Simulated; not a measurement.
# Pb2Pd2, a composed functional: a self-consistent calculation at fixed positions

Program: an electronic-structure code (development build), plane waves with its own PAW datasets. The cell is a known structure type with other elements put in, at an estimated volume. It was generated, and needn't be a real material.

## Input

Lengths are in Å, energies in eV and positions fractional. Keys for the starting density, mixing and convergence are left out.

```yaml
crystal:
  lattice:
    - [4.14994992, 0.0, 0.0]
    - [0.0, 4.14994992, 0.0]
    - [0.0, 0.0, 5.22928147]
  atoms:
    - { symbol: Pb, position: [0.0, 0.5, 0.2368] }
    - { symbol: Pb, position: [0.5, 0.0, 0.7632] }
    - { symbol: Pd, position: [0.0, 0.0, 0.0] }
    - { symbol: Pd, position: [0.5, 0.5, 0.0] }
kpoints:
  mp_grid: { grid: [4, 4, 4], shift: [0.5, 0.5, 0.0] }
magnetization:
  spin_polarized: false
scf:
  occupations: { method: methfessel_paxton, width: 0.1382 }
  lower_state_search: "off"
hamiltonian:
  pseudopotentials: { kind: paw }
  xc: { exchange: { pbe: 0.76, rpbe: 0.24 }, correlation: pbe }
basis:
  ecutwfc: 420
```

## Result

- Free energy: -37765.2758 eV per cell, -9441.3190 eV per atom (its zero depends on the PAW datasets)
- Energy extrapolated to zero smearing: -37765.2731 eV per cell
- Valence electrons: 64
- k-points at the start of the run: 9
- Spin: not polarised

Electrons near each atom are the smooth valence density's integral over a sphere (radii in Å: Pb 1.40, Pd 1.40). The spheres may overlap, only waves up to 11 Å⁻¹ are summed, and the values aren't ionic charges.

| Atom | Electrons |
|---|---|
| Pb 1 | 12.56 |
| Pb 2 | 12.56 |
| Pd 3 | 17.93 |
| Pd 4 | 17.93 |

Long-wave Fourier components of the smooth valence density, as the integral over the cell of the density times exp(-iG·r), in electrons:

| h k l | d, Å | Re | Im |
|---|---|---|---|
| 0 0 1 | 5.229 | 32.7 | 0.00 |
| 0 1 1 | 3.251 | 0.00 | 16.1 |
| 0 1 -1 | 3.251 | 0.00 | -16.1 |
| 1 0 1 | 3.251 | 0.00 | -16.1 |
| 1 0 -1 | 3.251 | 0.00 | 16.1 |
| 1 1 0 | 2.934 | 8.34 | 0.00 |
| 1 -1 0 | 2.934 | 8.34 | 0.00 |
| 0 0 2 | 2.615 | 7.98 | 0.00 |
| 1 1 1 | 2.559 | 19.2 | 0.00 |
| 1 1 -1 | 2.559 | 19.2 | 0.00 |
| 1 -1 1 | 2.559 | 19.2 | 0.00 |
| 1 -1 -1 | 2.559 | 19.2 | 0.00 |
| 0 1 2 | 2.212 | 0.00 | 1.71 |
| 0 1 -2 | 2.212 | 0.00 | -1.71 |

This state isn't known to be the ground state.
